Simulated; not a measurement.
# Pb4Sb4O8Cl4, a composed functional: a self-consistent calculation at fixed positions

Program: an electronic-structure code (development build), plane waves with its own PAW datasets. The cell is strained, with displaced atoms. It was generated, and needn't be a real material.

## Input

Lengths are in Å, energies in eV and positions fractional. Keys for the starting density, mixing and convergence are left out.

```yaml
crystal:
  lattice:
    - [5.458113, 0.038712, 0.061019]
    - [2.686755, -6.107432, 0.123272]
    - [-0.118662, 0.165086, -10.631625]
  atoms:
    - { symbol: Pb, position: [0.389281, 0.234229, 0.375161] }
    - { symbol: Pb, position: [0.380975, 0.236955, 0.875542] }
    - { symbol: Pb, position: [0.620048, 0.762203, 0.125105] }
    - { symbol: Pb, position: [0.623169, 0.760466, 0.623947] }
    - { symbol: Sb, position: [0.083771, 0.845992, 0.375967] }
    - { symbol: Sb, position: [0.074143, 0.84175, 0.874995] }
    - { symbol: Sb, position: [0.923145, 0.157281, 0.125985] }
    - { symbol: Sb, position: [0.918891, 0.160988, 0.624256] }
    - { symbol: O, position: [0.21846, 0.999715, 2.2e-05] }
    - { symbol: O, position: [0.221867, 0.003365, 0.500071] }
    - { symbol: O, position: [0.782217, 0.996379, 0.254213] }
    - { symbol: O, position: [0.785382, 0.003188, 0.753934] }
    - { symbol: O, position: [0.778193, 0.003309, 0.002026] }
    - { symbol: O, position: [0.780152, 0.004145, 0.505135] }
    - { symbol: O, position: [0.219855, 0.998092, 0.250254] }
    - { symbol: O, position: [0.211483, 0.006709, 0.753424] }
    - { symbol: Cl, position: [0.750189, 0.514133, 0.375092] }
    - { symbol: Cl, position: [0.742703, 0.511421, 0.876785] }
    - { symbol: Cl, position: [0.24688, 0.495522, 0.128611] }
    - { symbol: Cl, position: [0.254435, 0.491348, 0.626803] }
kpoints:
  mp_grid: { grid: [4, 3, 2], shift: [0.0, 0.5, 0.5] }
magnetization:
  spin_polarized: false
scf:
  occupations: { method: fermi_dirac }
  lower_state_search: "off"
hamiltonian:
  pseudopotentials: { kind: paw }
  xc: { exchange: b88, correlation: pbe }
basis:
  ecutwfc: 420
```

## Result

- Free energy: -82706.7348 eV per cell, -4135.3367 eV per atom (its zero depends on the PAW datasets)
- Energy extrapolated to zero smearing: -82706.7348 eV per cell
- Valence electrons: 192
- k-points at the start of the run: 12
- Spin: not polarised

Electrons near each atom are the smooth valence density's integral over a sphere (radii in Å: Pb 1.40, Sb 1.40, O 0.95, Cl 1.28). The spheres may overlap, only waves up to 11 Å⁻¹ are summed, and the values aren't ionic charges.

| Atom | Electrons |
|---|---|
| Pb 1 | 11.84 |
| Pb 2 | 11.84 |
| Pb 3 | 11.84 |
| Pb 4 | 11.82 |
| Sb 5 | 13.52 |
| Sb 6 | 13.51 |
| Sb 7 | 13.47 |
| Sb 8 | 13.52 |
| O 9 | 5.78 |
| O 10 | 5.79 |
| O 11 | 5.76 |
| O 12 | 5.77 |
| O 13 | 5.78 |
| O 14 | 5.79 |
| O 15 | 5.77 |
| O 16 | 5.75 |
| Cl 17 | 6.21 |
| Cl 18 | 6.21 |
| Cl 19 | 6.21 |
| Cl 20 | 6.21 |

Long-wave Fourier components of the smooth valence density, as its integral over the cell times exp(-iG·r), in electrons:

| h k l | d, Å | Re | Im |
|---|---|---|---|
| 0 0 1 | 10.626 | -0.10 | -0.12 |
| 0 1 0 | 6.124 | 52.5 | -0.29 |
| 0 1 -1 | 5.378 | -0.69 | 0.76 |
| 0 0 2 | 5.313 | 0.07 | 0.35 |
| 0 1 1 | 5.236 | 0.58 | -0.03 |
| 1 0 0 | 5.011 | 18.6 | 0.67 |
| 1 1 0 | 4.958 | 17.9 | -0.10 |
| 1 1 -1 | 4.551 | 0.36 | 0.12 |
| 1 0 -1 | 4.547 | 0.93 | -0.75 |
| 1 0 1 | 4.519 | -0.02 | 0.33 |
| 1 1 1 | 4.437 | -0.82 | 0.43 |
| 0 1 -2 | 4.076 | -0.46 | -1.03 |
| 0 1 2 | 3.953 | 0.87 | 0.98 |
| 1 1 -2 | 3.686 | 25.4 | -0.69 |

This state isn't known to be the ground state.
